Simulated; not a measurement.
# Cd3OsF3, PBE: a self-consistent calculation at fixed positions

Program: an electronic-structure code (development build), plane waves with its own PAW datasets. The cell is a known structure type with other elements put in, at an estimated volume. It was generated, and needn't be a real material.

## Input

Lengths are in Å, energies in eV and positions fractional. Keys for the starting density, mixing and convergence are left out.

```yaml
crystal:
  lattice:
    - [4.623421, 0.0, 0.0]
    - [0.0, 4.623421, 0.0]
    - [0.0, 0.0, 4.623421]
  atoms:
    - { symbol: Cd, position: [0.0, 0.5, 0.5] }
    - { symbol: Cd, position: [0.5, 0.0, 0.5] }
    - { symbol: Cd, position: [0.5, 0.5, 0.0] }
    - { symbol: Os, position: [0.5, 0.5, 0.5] }
    - { symbol: F, position: [0.5, 0.0, 0.0] }
    - { symbol: F, position: [0.0, 0.5, 0.0] }
    - { symbol: F, position: [0.0, 0.0, 0.5] }
kpoints:
  mp_grid: { grid: [4, 4, 4], shift: [0.0, 0.0, 0.0] }
magnetization:
  spin_polarized: false
scf:
  occupations: { method: fermi_dirac }
  lower_state_search: "off"
hamiltonian:
  pseudopotentials: { kind: paw }
  xc: pbe
basis:
  ecutwfc: 420
```

## Result

- Free energy: -38562.3337 eV per cell, -5508.9048 eV per atom (its zero depends on the PAW datasets)
- Energy extrapolated to zero smearing: -38562.2570 eV per cell
- Valence electrons: 97
- k-points at the start of the run: 10
- Spin: not polarised

Electrons near each atom are the smooth valence density's integral over a sphere (radii in Å: Cd 1.40, Os 1.40, F 0.96). The spheres may overlap, only waves up to 11 Å⁻¹ are summed, and the values aren't ionic charges.

| Atom | Electrons |
|---|---|
| Cd 1 | 19.28 |
| Cd 2 | 19.28 |
| Cd 3 | 19.28 |
| Os 4 | 16.00 |
| F 5 | 6.68 |
| F 6 | 6.68 |
| F 7 | 6.68 |

Long-wave Fourier components of the smooth valence density, as its integral over the cell times exp(-iG·r), in electrons:

| h k l | d, Å | Re | Im |
|---|---|---|---|
| 0 0 1 | 4.623 | -22.7 | 0.00 |
| 0 1 0 | 4.623 | -22.7 | 0.00 |
| 1 0 0 | 4.623 | -22.7 | 0.00 |
| 0 1 1 | 3.269 | -9.74 | 0.00 |
| 0 1 -1 | 3.269 | -9.74 | 0.00 |
| 1 0 1 | 3.269 | -9.74 | 0.00 |
| 1 0 -1 | 3.269 | -9.74 | 0.00 |
| 1 1 0 | 3.269 | -9.74 | 0.00 |
| 1 -1 0 | 3.269 | -9.74 | 0.00 |
| 1 1 1 | 2.669 | 13.6 | 0.00 |
| 1 1 -1 | 2.669 | 13.6 | 0.00 |
| 1 -1 1 | 2.669 | 13.6 | 0.00 |
| 1 -1 -1 | 2.669 | 13.6 | 0.00 |
| 0 0 2 | 2.312 | 53.1 | 0.00 |

This state isn't known to be the ground state.
